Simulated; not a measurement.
# YKS2, r2SCAN: a self-consistent calculation at fixed positions

Program: an electronic-structure code (development build), plane waves with its own PAW datasets. The cell matches entry 2105803 of the Crystallography Open Database, at 0.977 times its volume per atom.

## Input

Lengths are in Å, energies in eV and positions fractional. Keys for the starting density, mixing and convergence are left out.

```yaml
crystal:
  lattice:
    - [3.991027, 0.0, 0.0]
    - [-1.995514, 3.456333, 0.0]
    - [0.0, -2.304219, 7.239215]
  atoms:
    - { symbol: "Y", position: [0.5, 0.0, 0.5] }
    - { symbol: K, position: [0.0, 0.0, 0.0] }
    - { symbol: S, position: [0.23444, 0.46888, 0.70332] }
    - { symbol: S, position: [0.76556, 0.53112, 0.29668] }
kpoints:
  mp_grid: { grid: [5, 6, 3], shift: [0.5, 0.5, 0.0] }
magnetization:
  spin_polarized: false
scf:
  occupations: { method: cold, width: 0.0336 }
  lower_state_search: "off"
hamiltonian:
  pseudopotentials: { kind: paw }
  xc: r2scan
basis:
  ecutwfc: 500
```

## Result

- Free energy: -7222.5918 eV per cell, -1805.6479 eV per atom (its zero depends on the PAW datasets)
- Energy extrapolated to zero smearing: -7222.5918 eV per cell
- Valence electrons: 32
- k-points at the start of the run: 45
- Spin: not polarised

Electrons near each atom are the smooth valence density's integral over a sphere (radii in Å: Y 1.40, K 1.40, S 1.32). The spheres may overlap, only waves up to 11 Å⁻¹ are summed, and the values aren't ionic charges.

| Atom | Electrons |
|---|---|
| Y 1 | 8.81 |
| K 2 | 7.86 |
| S 3 | 5.44 |
| S 4 | 5.44 |

Long-wave Fourier components of the smooth valence density, as its integral over the cell times exp(-iG·r), in electrons:

| h k l | d, Å | Re | Im |
|---|---|---|---|
| 0 0 1 | 7.239 | -4.52 | 0.00 |
| 0 0 2 | 3.620 | 6.19 | 0.00 |
| 0 1 -1 | 3.413 | 0.36 | 0.00 |
| 1 0 0 | 3.413 | 0.36 | 0.00 |
| 1 -1 0 | 3.413 | 0.36 | 0.00 |
| 0 1 0 | 3.293 | 5.05 | 0.00 |
| 1 0 -1 | 3.293 | 5.05 | 0.00 |
| 1 -1 1 | 3.293 | 5.05 | 0.00 |
| 0 1 -2 | 2.916 | 14.7 | 0.00 |
| 1 0 1 | 2.916 | 14.7 | 0.00 |
| 1 -1 -1 | 2.916 | 14.7 | 0.00 |
| 0 1 1 | 2.704 | 2.03 | 0.00 |
| 1 0 -2 | 2.704 | 2.03 | 0.00 |
| 1 -1 2 | 2.704 | 2.03 | 0.00 |

This state isn't known to be the ground state.
